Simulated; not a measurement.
# LaBi3, PBE0: a self-consistent calculation at fixed positions

Program: an electronic-structure code (development build), plane waves with its own PAW datasets. The cell is a known structure type with other elements put in, then strained and with its atoms displaced. It was generated, and needn't be a real material.

## Input

Lengths are in Å, energies in eV and positions fractional. Keys for the starting density, mixing and convergence are left out.

```yaml
crystal:
  lattice:
    - [4.913908, 0.001391, 0.001967]
    - [0.001391, 4.89956, 0.001044]
    - [0.001967, 0.001044, 4.904929]
  atoms:
    - { symbol: La, position: [0.994935, 0.985374, 0.975285] }
    - { symbol: Bi, position: [0.009612, 0.5016, 0.509079] }
    - { symbol: Bi, position: [0.468354, 0.002946, 0.517043] }
    - { symbol: Bi, position: [0.50874, 0.496233, 0.002791] }
kpoints:
  mp_grid: { grid: [2, 2, 2], shift: [0, 0, 0] }
magnetization:
  spin_polarized: false
scf:
  occupations: { method: fermi_dirac }
hamiltonian:
  pseudopotentials: { kind: paw }
  xc: pbe0
basis:
  ecutwfc: 420
```

## Result

The hybrid ran on the mesh above. Its free energy and density were then corrected to a 4×4×4 mesh, by adding the change that a PBE run showed between the two meshes.

- Free energy: -43447.3488 eV per cell, -10861.8372 eV per atom (its zero depends on the PAW datasets)
- Valence electrons: 56
- k-points at the start of the run: 8
- Spin: not polarised

Electrons near each atom are the smooth valence density's integral over a sphere (radii in Å: La 1.40, Bi 1.40). The spheres may overlap, only waves up to 11 Å⁻¹ are summed, and the values aren't ionic charges.

| Atom | Electrons |
|---|---|
| La 1 | 8.15 |
| Bi 2 | 12.88 |
| Bi 3 | 12.84 |
| Bi 4 | 12.87 |

Long-wave Fourier components of the smooth valence density, as its integral over the cell times exp(-iG·r), in electrons:

| h k l | d, Å | Re | Im |
|---|---|---|---|
| 1 0 0 | 4.914 | -4.17 | -2.11 |
| 0 0 1 | 4.905 | -4.36 | 2.80 |
| 0 1 0 | 4.900 | -4.44 | 0.29 |
| 1 0 1 | 3.473 | -4.33 | 3.48 |
| 1 1 0 | 3.471 | -4.11 | -0.68 |
| 1 0 -1 | 3.470 | -4.76 | 2.46 |
| 1 -1 0 | 3.469 | -4.05 | -2.53 |
| 0 1 1 | 3.467 | -4.33 | 1.70 |
| 0 1 -1 | 3.466 | -4.20 | -1.08 |
| 1 1 1 | 2.834 | 25.4 | 0.23 |
| 1 -1 1 | 2.832 | 25.5 | -0.35 |
| 1 1 -1 | 2.832 | 25.3 | 1.76 |
| 1 -1 -1 | 2.832 | 25.1 | 1.17 |
| 2 0 0 | 2.457 | 20.4 | 1.13 |

This state isn't known to be the ground state.
